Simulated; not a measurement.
# TeSc, LDA: a self-consistent calculation at fixed positions

Program: an electronic-structure code (development build), plane waves with its own PAW datasets. The cell is a known structure type with other elements put in, at an estimated volume, with no exact symmetry. It was generated, and needn't be a real material.

## Input

Lengths are in Å, energies in eV and positions fractional. Keys for the starting density, mixing and convergence are left out.

```yaml
crystal:
  lattice:
    - [-0.03439654, 2.78574513, 2.80766833]
    - [2.83687463, 0.02271701, 2.75055478]
    - [2.83765347, 2.72941041, 0.02193818]
  atoms:
    - { symbol: Te, position: [0.467368, 0.509966, 0.534279] }
    - { symbol: Sc, position: [0.979377, 0.110624, 0.972054] }
kpoints:
  mp_grid: { grid: [6, 6, 6], shift: [0.5, 0.0, 0.0] }
magnetization:
  spin_polarized: false
scf:
  occupations: { method: fermi_dirac }
  lower_state_search: "off"
hamiltonian:
  pseudopotentials: { kind: paw }
  xc: lda
basis:
  ecutwfc: 420
```

## Result

- Free energy: -8917.9427 eV per cell, -4458.9714 eV per atom (its zero depends on the PAW datasets)
- Energy extrapolated to zero smearing: -8917.9216 eV per cell
- Valence electrons: 27
- k-points at the start of the run: 108
- Spin: not polarised

Electrons near each atom are the smooth valence density's integral over a sphere (radii in Å: Te 1.40, Sc 1.40). The spheres may overlap, only waves up to 11 Å⁻¹ are summed, and the values aren't ionic charges.

| Atom | Electrons |
|---|---|
| Te 1 | 14.50 |
| Sc 2 | 9.91 |

Long-wave Fourier components of the smooth valence density, as its integral over the cell times exp(-iG·r), in electrons:

| h k l | d, Å | Re | Im |
|---|---|---|---|
| 1 0 0 | 3.277 | -3.17 | -1.19 |
| 1 1 1 | 3.225 | -3.77 | -1.87 |
| 0 0 1 | 3.188 | -3.12 | 3.33 |
| 0 1 0 | 3.188 | -4.79 | -3.72 |
| 0 1 1 | 2.854 | 14.0 | -5.51 |
| 1 1 0 | 2.767 | 13.6 | -1.95 |
| 1 0 1 | 2.745 | 14.2 | 1.68 |
| 1 0 -1 | 1.999 | 9.52 | 2.26 |
| 1 -1 0 | 1.990 | 8.51 | 4.56 |
| 2 1 1 | 1.977 | 9.67 | -0.25 |
| 1 2 1 | 1.975 | 7.71 | -4.35 |
| 1 1 2 | 1.967 | 9.52 | -2.52 |
| 0 1 -1 | 1.922 | 8.07 | -2.07 |
| 1 -1 -1 | 1.726 | -1.63 | -0.28 |

This state isn't known to be the ground state.
